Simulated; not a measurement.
# Pd2Te2, PBEsol: a self-consistent calculation at fixed positions

Program: an electronic-structure code (development build), plane waves with its own PAW datasets. The cell is a known structure type with other elements put in, at an estimated volume. It was generated, and needn't be a real material.

## Input

Lengths are in Å, energies in eV and positions fractional. Keys for the starting density, mixing and convergence are left out.

```yaml
crystal:
  lattice:
    - [2.06792523, 3.58175157, 0.0]
    - [-2.06792523, 3.58175157, 0.0]
    - [0.0, 0.0, 5.4789213]
  atoms:
    - { symbol: Pd, position: [0.0, 0.0, 0.0], spin: 1, spin_axis: [1.0, 0.0, 0.0] }
    - { symbol: Pd, position: [0.0, 0.0, 0.5], spin: 1, spin_axis: [-0.5, 0.86602, 0.0] }
    - { symbol: Te, position: [0.3333, 0.3334, 0.25] }
    - { symbol: Te, position: [0.6666, 0.6667, 0.75] }
kpoints:
  mp_grid: { grid: [5, 5, 4], shift: [0.0, 0.0, 0.5] }
magnetization:
  noncollinear: true
  spin_orbit: false
scf:
  occupations: { method: cold, width: 0.078 }
hamiltonian:
  pseudopotentials: { kind: paw }
  xc: pbesol
basis:
  ecutwfc: 420
```

## Result

- Free energy: -27617.7859 eV per cell, -6904.4465 eV per atom (its zero depends on the PAW datasets)
- Energy extrapolated to zero smearing: -27617.7852 eV per cell
- Valence electrons: 68
- k-points at the start of the run: 18
- Spin: spinor wavefunctions, with every site's spin moment under 0.01 μB

Electrons near each atom are the smooth valence density's integral over a sphere (radii in Å: Pd 1.40, Te 1.40). The spheres may overlap, only waves up to 11 Å⁻¹ are summed, and the values aren't ionic charges.

| Atom | Electrons |
|---|---|
| Pd 1 | 17.47 |
| Pd 2 | 17.47 |
| Te 3 | 14.14 |
| Te 4 | 14.14 |

Long-wave Fourier components of the smooth valence density, as its integral over the cell times exp(-iG·r), in electrons:

| h k l | d, Å | Re | Im |
|---|---|---|---|
| 1 1 0 | 3.582 | 15.6 | 0.00 |
| 0 1 0 | 3.582 | 15.6 | 0.00 |
| 1 0 0 | 3.582 | 15.6 | 0.00 |
| 1 1 1 | 2.998 | 16.2 | 0.00 |
| 1 1 -1 | 2.998 | -16.2 | 0.00 |
| 0 1 1 | 2.998 | -16.2 | 0.01 |
| 0 1 -1 | 2.998 | 16.2 | -0.01 |
| 1 0 1 | 2.998 | -16.2 | -0.01 |
| 1 0 -1 | 2.998 | 16.2 | 0.01 |
| 0 0 2 | 2.740 | 4.42 | 0.00 |
| 1 1 2 | 2.176 | 23.3 | 0.00 |
| 1 1 -2 | 2.176 | 23.3 | 0.00 |
| 0 1 2 | 2.176 | 23.3 | 0.00 |
| 0 1 -2 | 2.176 | 23.3 | 0.00 |

This state isn't known to be the ground state.
